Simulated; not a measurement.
# GeAg2S4La, PBE: a self-consistent calculation at fixed positions

Program: an electronic-structure code (development build), plane waves with its own PAW datasets. The cell is a known structure type with other elements put in, then strained and with its atoms displaced. It was generated, and needn't be a real material.

## Input

Lengths are in Å, energies in eV and positions fractional. Keys for the starting density, mixing and convergence are left out.

```yaml
crystal:
  lattice:
    - [-3.437227, 3.349997, 3.871448]
    - [3.318855, -3.393893, 3.808016]
    - [3.486595, 3.443261, -3.908833]
  atoms:
    - { symbol: Ge, position: [0.494528, 0.490344, 0.991006] }
    - { symbol: Ag, position: [0.73654, 0.245032, 0.497078] }
    - { symbol: Ag, position: [0.238774, 0.746411, 0.486707] }
    - { symbol: S, position: [0.529667, 0.53815, 0.376949] }
    - { symbol: S, position: [0.465123, 0.839617, 0.003192] }
    - { symbol: S, position: [0.161442, 0.163354, 0.630711] }
    - { symbol: S, position: [0.843911, 0.465011, 0.002071] }
    - { symbol: La, position: [0.005838, 0.999039, 0.004067] }
kpoints:
  mp_grid: { grid: [4, 4, 4], shift: [0.0, 0.5, 0.0] }
magnetization:
  spin_polarized: false
scf:
  occupations: { method: fermi_dirac }
  lower_state_search: "off"
hamiltonian:
  pseudopotentials: { kind: paw }
  xc: pbe
basis:
  ecutwfc: 420
```

## Result

- Free energy: -29339.0455 eV per cell, -3667.3807 eV per atom (its zero depends on the PAW datasets)
- Energy extrapolated to zero smearing: -29338.9607 eV per cell
- Valence electrons: 87
- k-points at the start of the run: 32
- Spin: not polarised

Electrons near each atom are the smooth valence density's integral over a sphere (radii in Å: Ge 1.40, Ag 1.40, S 1.32, La 1.40). The spheres may overlap, only waves up to 11 Å⁻¹ are summed, and the values aren't ionic charges.

| Atom | Electrons |
|---|---|
| Ge 1 | 13.74 |
| Ag 2 | 18.03 |
| Ag 3 | 18.05 |
| S 4 | 5.40 |
| S 5 | 5.45 |
| S 6 | 5.54 |
| S 7 | 5.46 |
| La 8 | 8.10 |

Long-wave Fourier components of the smooth valence density, as its integral over the cell times exp(-iG·r), in electrons:

| h k l | d, Å | Re | Im |
|---|---|---|---|
| 1 0 -1 | 5.169 | -7.13 | 0.08 |
| 0 1 -1 | 5.115 | -9.95 | 0.12 |
| 1 0 0 | 5.060 | -8.86 | -0.93 |
| 0 1 0 | 5.017 | -8.55 | -0.62 |
| 0 0 1 | 4.841 | -10.7 | -1.15 |
| 1 -1 0 | 4.773 | -10.8 | -1.85 |
| 1 1 -1 | 3.838 | -17.8 | -1.24 |
| 1 -1 -1 | 3.401 | 33.4 | -1.21 |
| 1 -1 1 | 3.396 | 33.4 | 2.88 |
| 1 1 -2 | 3.051 | 39.0 | -8.70 |
| 2 0 -1 | 3.011 | 38.0 | 11.0 |
| 0 2 -1 | 2.971 | 38.0 | 9.16 |
| 1 1 0 | 2.966 | 37.6 | -4.79 |
| 1 0 -2 | 2.873 | -6.03 | 6.23 |

This state isn't known to be the ground state.
